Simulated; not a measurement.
# Ru18La6Si12, a composed functional: a self-consistent calculation at fixed positions

Program: an electronic-structure code (development build), plane waves with its own PAW datasets. The cell is a slab in vacuum. It was generated, and needn't be a real material.

## Input

Lengths are in Å, energies in eV and positions fractional. Keys for the starting density, mixing and convergence are left out.

```yaml
crystal:
  lattice:
    - [5.716511, 0.0, 0.0]
    - [0.026599, 3.731269, 0.0]
    - [0.0, 0.0, 39.486089]
  atoms:
    - { symbol: Ru, position: [0.193997, 0.488656, 0.037253] }
    - { symbol: Ru, position: [0.697118, 0.450073, 0.161235] }
    - { symbol: Ru, position: [0.264844, 0.472086, 0.282393] }
    - { symbol: Ru, position: [0.773732, 0.462914, 0.399801] }
    - { symbol: Ru, position: [0.35937, 0.520634, 0.523976] }
    - { symbol: Ru, position: [0.834414, 0.458958, 0.644564] }
    - { symbol: Ru, position: [0.946051, 0.508642, 0.100502] }
    - { symbol: Ru, position: [0.489617, 0.50532, 0.22368] }
    - { symbol: Ru, position: [0.042378, 0.480717, 0.342961] }
    - { symbol: Ru, position: [0.561504, 0.479973, 0.461039] }
    - { symbol: Ru, position: [0.08062, 0.475206, 0.583283] }
    - { symbol: Ru, position: [0.647181, 0.45172, 0.700166] }
    - { symbol: Ru, position: [0.6829, 0.488474, 0.039234] }
    - { symbol: Ru, position: [0.210765, 0.514129, 0.159966] }
    - { symbol: Ru, position: [0.734997, 0.481318, 0.282985] }
    - { symbol: Ru, position: [0.276791, 0.501726, 0.402326] }
    - { symbol: Ru, position: [0.803924, 0.480227, 0.519605] }
    - { symbol: Ru, position: [0.36295, 0.443146, 0.642044] }
    - { symbol: La, position: [0.472252, 0.008643, 0.097568] }
    - { symbol: La, position: [0.970738, 0.976463, 0.220456] }
    - { symbol: La, position: [0.495566, 0.968938, 0.339291] }
    - { symbol: La, position: [0.064308, 0.981912, 0.463035] }
    - { symbol: La, position: [0.598263, 0.990117, 0.584301] }
    - { symbol: La, position: [0.136538, 0.958985, 0.701367] }
    - { symbol: Si, position: [0.93408, 0.990555, 0.063066] }
    - { symbol: Si, position: [0.467215, 0.989415, 0.181302] }
    - { symbol: Si, position: [0.030982, 0.984182, 0.300776] }
    - { symbol: Si, position: [0.536678, 0.952523, 0.415257] }
    - { symbol: Si, position: [0.052973, 0.957907, 0.541191] }
    - { symbol: Si, position: [0.65667, 0.985148, 0.666183] }
    - { symbol: Si, position: [0.443428, 0.988397, 0.019348] }
    - { symbol: Si, position: [0.957843, 0.975069, 0.141569] }
    - { symbol: Si, position: [0.49616, 0.976217, 0.26071] }
    - { symbol: Si, position: [0.048433, 0.931569, 0.381435] }
    - { symbol: Si, position: [0.567137, 0.988466, 0.498819] }
    - { symbol: Si, position: [0.078136, 0.001471, 0.620717] }
kpoints:
  mp_grid: { grid: [3, 5, 1], shift: [0.5, 0.5, 0.0] }
magnetization:
  spin_polarized: false
scf:
  occupations: { method: fermi_dirac, width: 0.0157 }
  lower_state_search: "off"
hamiltonian:
  pseudopotentials: { kind: paw }
  xc:
    exchange: { pbe: { weight: 1.0, kappa: 1.028, mu: 0.2418 } }
    correlation: lda
basis:
  ecutwfc: 420
```

## Result

- Free energy: -152971.8188 eV per cell, -4249.2172 eV per atom (its zero depends on the PAW datasets)
- Energy extrapolated to zero smearing: -152971.8033 eV per cell
- Valence electrons: 402
- k-points at the start of the run: 8
- Spin: not polarised

Electrons near each atom are the smooth valence density's integral over a sphere (radii in Å: Ru 1.40, La 1.40, Si 1.40). The spheres may overlap, only waves up to 11 Å⁻¹ are summed, and the values aren't ionic charges.

| Atom | Electrons |
|---|---|
| Ru 1 | 15.16 |
| Ru 2 | 15.43 |
| Ru 3 | 15.55 |
| Ru 4 | 15.42 |
| Ru 5 | 15.39 |
| Ru 6 | 15.70 |
| Ru 7 | 15.47 |
| Ru 8 | 15.51 |
| Ru 9 | 15.49 |
| Ru 10 | 15.43 |
| Ru 11 | 15.43 |
| Ru 12 | 15.40 |
| Ru 13 | 15.26 |
| Ru 14 | 15.35 |
| Ru 15 | 15.33 |
| Ru 16 | 15.57 |
| Ru 17 | 15.45 |
| Ru 18 | 15.23 |
| La 19 | 8.28 |
| La 20 | 8.26 |
| La 21 | 8.34 |
| La 22 | 8.27 |
| La 23 | 8.29 |
| La 24 | 8.23 |
| Si 25 | 3.80 |
| Si 26 | 3.89 |
| Si 27 | 3.82 |
| Si 28 | 3.97 |
| Si 29 | 3.72 |
| Si 30 | 4.37 |
| Si 31 | 3.50 |
| Si 32 | 3.89 |
| Si 33 | 4.09 |
| Si 34 | 4.11 |
| Si 35 | 4.09 |
| Si 36 | 3.92 |

Long-wave Fourier components of the smooth valence density, as its integral over the cell times exp(-iG·r), in electrons:

| h k l | d, Å | Re | Im |
|---|---|---|---|
| 0 0 1 | 39.486 | -90.3 | -101 |
| 0 0 2 | 19.743 | 10.5 | -85.5 |
| 0 0 3 | 13.162 | 29.6 | -16.5 |
| 0 0 4 | 9.871 | -15.7 | -3.59 |
| 0 0 5 | 7.897 | -14.6 | -33.8 |
| 0 0 6 | 6.581 | 18.6 | -24.3 |
| 1 0 0 | 5.716 | -8.83 | 8.97 |
| 1 0 1 | 5.657 | -1.24 | 1.15 |
| 1 0 -1 | 5.657 | 12.1 | -2.37 |
| 0 0 7 | 5.641 | 5.80 | 1.60 |
| 1 0 2 | 5.491 | 14.3 | -3.50 |
| 1 0 -2 | 5.491 | -4.56 | 2.14 |
| 1 0 3 | 5.243 | 21.5 | -8.33 |
| 1 0 -3 | 5.243 | -0.68 | 1.54 |

This state isn't known to be the ground state.
